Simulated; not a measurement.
# Pt2K4Br12, a composed functional: a self-consistent calculation at fixed positions

Program: an electronic-structure code (development build), plane waves with its own PAW datasets. The cell is a slab in vacuum. It was generated, and needn't be a real material.

## Input

Lengths are in Å, energies in eV and positions fractional. Keys for the starting density, mixing and convergence are left out.

```yaml
crystal:
  lattice:
    - [7.253961, 0.0, 0.0]
    - [3.594575, 6.311427, 0.0]
    - [0.0, 0.0, 27.63285539]
  atoms:
    - { symbol: Pt, position: [0.725106, 0.73636, 0.48030417] }
    - { symbol: Pt, position: [0.349625, 0.380473, 0.69239516] }
    - { symbol: K, position: [0.74537, 0.683507, 0.31978781] }
    - { symbol: K, position: [0.335919, 0.400552, 0.54544813] }
    - { symbol: K, position: [0.0548, 0.005077, 0.42943296] }
    - { symbol: K, position: [0.634168, 0.75976, 0.63491238] }
    - { symbol: Br, position: [0.527779, 0.054999, 0.42002035] }
    - { symbol: Br, position: [0.137985, 0.722759, 0.62464451] }
    - { symbol: Br, position: [0.701028, 0.195494, 0.3179687] }
    - { symbol: Br, position: [0.369148, 0.838889, 0.52885666] }
    - { symbol: Br, position: [0.179263, 0.767156, 0.3082217] }
    - { symbol: Br, position: [0.878952, 0.39217, 0.52301774] }
    - { symbol: Br, position: [0.027748, 0.579361, 0.42722124] }
    - { symbol: Br, position: [0.66055, 0.213182, 0.63860174] }
    - { symbol: Br, position: [0.189163, 0.194968, 0.30760484] }
    - { symbol: Br, position: [0.822329, 0.9339, 0.53149877] }
    - { symbol: Br, position: [0.58202, 0.50414, 0.41698562] }
    - { symbol: Br, position: [0.181504, 0.224902, 0.62869422] }
kpoints:
  mp_grid: { grid: [3, 3, 1], shift: [0.0, 0.5, 0.0] }
magnetization:
  spin_polarized: false
scf:
  occupations: { method: fermi_dirac }
  lower_state_search: "off"
hamiltonian:
  pseudopotentials: { kind: paw }
  xc: { exchange: r2scan, correlation: pbe }
efield:
  axis: 3
  dipole_correction: true
basis:
  ecutwfc: 500
```

## Result

- Free energy: -64761.3485 eV per cell, -3597.8527 eV per atom (its zero depends on the PAW datasets)
- Energy extrapolated to zero smearing: -64761.1371 eV per cell
- Valence electrons: 156
- k-points at the start of the run: 5
- Spin: not polarised

Electrons near each atom are the smooth valence density's integral over a sphere (radii in Å: Pt 1.40, K 1.40, Br 1.40). The spheres may overlap, only waves up to 11 Å⁻¹ are summed, and the values aren't ionic charges.

| Atom | Electrons |
|---|---|
| Pt 1 | 16.88 |
| Pt 2 | 16.65 |
| K 3 | 7.79 |
| K 4 | 7.84 |
| K 5 | 7.80 |
| K 6 | 7.79 |
| Br 7 | 6.03 |
| Br 8 | 6.04 |
| Br 9 | 5.89 |
| Br 10 | 6.08 |
| Br 11 | 5.88 |
| Br 12 | 6.12 |
| Br 13 | 6.16 |
| Br 14 | 6.09 |
| Br 15 | 5.88 |
| Br 16 | 6.20 |
| Br 17 | 5.98 |
| Br 18 | 6.03 |

Long-wave Fourier components of the smooth valence density, as its integral over the cell times exp(-iG·r), in electrons:

| h k l | d, Å | Re | Im |
|---|---|---|---|
| 0 0 1 | 27.633 | -111 | 1.45 |
| 0 0 2 | 13.816 | 24.2 | -3.43 |
| 0 0 3 | 9.211 | 20.8 | 1.29 |
| 0 0 4 | 6.908 | -1.67 | 8.29 |
| 0 1 0 | 6.311 | -9.78 | 8.24 |
| 1 0 0 | 6.303 | -10.0 | 4.55 |
| 1 1 0 | 6.275 | -18.3 | 13.7 |
| 0 1 1 | 6.153 | 17.0 | -26.0 |
| 0 1 -1 | 6.153 | -8.86 | -1.73 |
| 1 0 1 | 6.146 | 20.8 | -24.8 |
| 1 0 -1 | 6.146 | -11.4 | 2.17 |
| 1 1 1 | 6.120 | -2.43 | -6.33 |
| 1 1 -1 | 6.120 | 33.9 | -1.73 |
| 0 1 2 | 5.741 | -6.08 | 31.4 |

This state isn't known to be the ground state.
